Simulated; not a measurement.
# Mo2As2, PBE +U: a self-consistent calculation at fixed positions

Program: an electronic-structure code (development build), plane waves with its own PAW datasets. The cell is a known structure type with other elements put in, at an estimated volume. It was generated, and needn't be a real material.

## Input

Lengths are in Å, energies in eV and positions fractional. Keys for the starting density, mixing and convergence are left out.

```yaml
crystal:
  lattice:
    - [2.91877451, 2.91877451, 0.0]
    - [-2.91877451, 2.91877451, 0.0]
    - [0.0, 0.0, 5.83754903]
  atoms:
    - { symbol: Mo, position: [0.0, 0.0, 0.0], spin: 3.0 }
    - { symbol: Mo, position: [0.5, 0.5, 0.5], spin: 3.0 }
    - { symbol: As, position: [0.5, 0.0, 0.25] }
    - { symbol: As, position: [0.0, 0.5, 0.75] }
kpoints:
  mp_grid: { grid: [4, 4, 3], shift: [0.5, 0.5, 0.0] }
magnetization:
  spin_polarized: true
scf:
  occupations: { method: gaussian, width: 0.0706 }
hamiltonian:
  pseudopotentials: { kind: paw }
  xc: pbe
  hubbard:
    projectors: all-electron-ortho-atomic
    sites: [{ species: Mo, l: d, u_eff: 3.09 }]
basis:
  ecutwfc: 420
```

## Result

- Free energy: -19616.4706 eV per cell, -4904.1177 eV per atom (its zero depends on the PAW datasets)
- Energy extrapolated to zero smearing: -19616.4706 eV per cell
- Valence electrons: 58
- k-points at the start of the run: 6
- Spin: collinear
- Total spin moment of the cell: about 6.0 μB

Electrons near each atom are the smooth valence density's integral over a sphere (radii in Å: Mo 1.40, As 1.40). The spheres may overlap, only waves up to 11 Å⁻¹ are summed, and the values aren't ionic charges. The spin moments are the program's own, from other spheres that don't overlap.

| Atom | Electrons | Spin moment, μB |
|---|---|---|
| Mo 1 | 12.55 | 2.39 |
| Mo 2 | 12.55 | 2.39 |
| As 3 | 14.38 | -0.27 |
| As 4 | 14.38 | -0.27 |

Long-wave Fourier components of the smooth valence density, as its integral over the cell times exp(-iG·r), in electrons:

| h k l | d, Å | Re | Im |
|---|---|---|---|
| 0 1 1 | 3.370 | 17.1 | -21.7 |
| 0 1 -1 | 3.370 | 17.1 | 21.7 |
| 1 0 1 | 3.370 | 17.1 | 21.7 |
| 1 0 -1 | 3.370 | 17.1 | -21.7 |
| 0 0 2 | 2.919 | -4.79 | 0.00 |
| 1 1 0 | 2.919 | -4.75 | 0.00 |
| 1 -1 0 | 2.919 | -4.75 | 0.00 |
| 1 1 2 | 2.064 | 24.1 | 0.00 |
| 1 1 -2 | 2.064 | 24.1 | 0.00 |
| 1 -1 2 | 2.064 | 24.1 | 0.00 |
| 1 -1 -2 | 2.064 | 24.1 | 0.00 |
| 0 2 0 | 2.064 | 24.1 | 0.00 |
| 2 0 0 | 2.064 | 24.1 | 0.00 |
| 0 1 3 | 1.760 | 6.78 | 12.3 |

This state isn't known to be the ground state.
